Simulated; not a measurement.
# Fe2O6Pb2, PBE +U: a self-consistent calculation at fixed positions

Program: an electronic-structure code (development build), plane waves with its own PAW datasets. The cell is a known structure type with other elements put in, at an estimated volume. It was generated, and needn't be a real material.

## Input

Lengths are in Å, energies in eV and positions fractional. Keys for the starting density, mixing and convergence are left out.

```yaml
crystal:
  lattice:
    - [3.92074585, 0.0, 0.0]
    - [0.0, 3.92074585, 0.0]
    - [0.0, 0.0, 7.8414917]
  atoms:
    - { symbol: Fe, position: [0.0, 0.0, 0.0], spin: 4.0 }
    - { symbol: Fe, position: [0.0, 0.0, 0.5], spin: 4.0 }
    - { symbol: O, position: [0.5, 0.0, 0.0] }
    - { symbol: O, position: [0.5, 0.0, 0.5] }
    - { symbol: O, position: [0.0, 0.5, 0.0] }
    - { symbol: O, position: [0.0, 0.5, 0.5] }
    - { symbol: O, position: [0.0, 0.0, 0.25] }
    - { symbol: O, position: [0.0, 0.0, 0.75] }
    - { symbol: Pb, position: [0.5, 0.5, 0.25] }
    - { symbol: Pb, position: [0.5, 0.5, 0.75] }
kpoints:
  mp_grid: { grid: [5, 5, 3], shift: [0.5, 0.5, 0.5] }
magnetization:
  spin_polarized: true
scf:
  occupations: { method: fermi_dirac, width: 0.0338 }
hamiltonian:
  pseudopotentials: { kind: paw }
  xc: pbe
  hubbard:
    projectors: all-electron-ortho-atomic
    sites: [{ species: Fe, l: d, u_eff: 6.0 }]
basis:
  ecutwfc: 420
```

## Result

- Free energy: -36167.8496 eV per cell, -3616.7850 eV per atom (its zero depends on the PAW datasets)
- Energy extrapolated to zero smearing: -36167.8425 eV per cell
- Valence electrons: 96
- k-points at the start of the run: 12
- Spin: collinear
- Total spin moment of the cell: about 8.2 μB

Electrons near each atom are the smooth valence density's integral over a sphere (radii in Å: Fe 1.40, O 0.95, Pb 1.40). The spheres may overlap, only waves up to 11 Å⁻¹ are summed, and the values aren't ionic charges. The spin moments are the program's own, from other spheres that don't overlap.

| Atom | Electrons | Spin moment, μB |
|---|---|---|
| Fe 1 | 16.14 | 3.69 |
| Fe 2 | 16.14 | 3.69 |
| O 3 | 5.64 | 0.01 |
| O 4 | 5.64 | 0.01 |
| O 5 | 5.64 | 0.01 |
| O 6 | 5.64 | 0.01 |
| O 7 | 5.64 | 0.03 |
| O 8 | 5.64 | 0.03 |
| Pb 9 | 11.77 | 0.01 |
| Pb 10 | 11.77 | 0.01 |

Long-wave Fourier components of the smooth valence density, as the integral over the cell of the density times exp(-iG·r), in electrons:

| h k l | d, Å | Re | Im |
|---|---|---|---|
| 0 0 2 | 3.921 | 16.7 | 0.00 |
| 0 1 0 | 3.921 | 16.7 | 0.00 |
| 1 0 0 | 3.921 | 16.7 | 0.00 |
| 0 1 2 | 2.772 | 26.3 | 0.00 |
| 0 1 -2 | 2.772 | 26.3 | 0.00 |
| 1 0 2 | 2.772 | 26.3 | 0.00 |
| 1 0 -2 | 2.772 | 26.3 | 0.00 |
| 1 1 0 | 2.772 | 26.3 | 0.00 |
| 1 -1 0 | 2.772 | 26.3 | 0.00 |
| 1 1 2 | 2.264 | -13.2 | 0.00 |
| 1 1 -2 | 2.264 | -13.2 | 0.00 |
| 1 -1 2 | 2.264 | -13.2 | 0.00 |
| 1 -1 -2 | 2.264 | -13.2 | 0.00 |
| 0 0 4 | 1.960 | 42.1 | 0.00 |

This state isn't known to be the ground state.
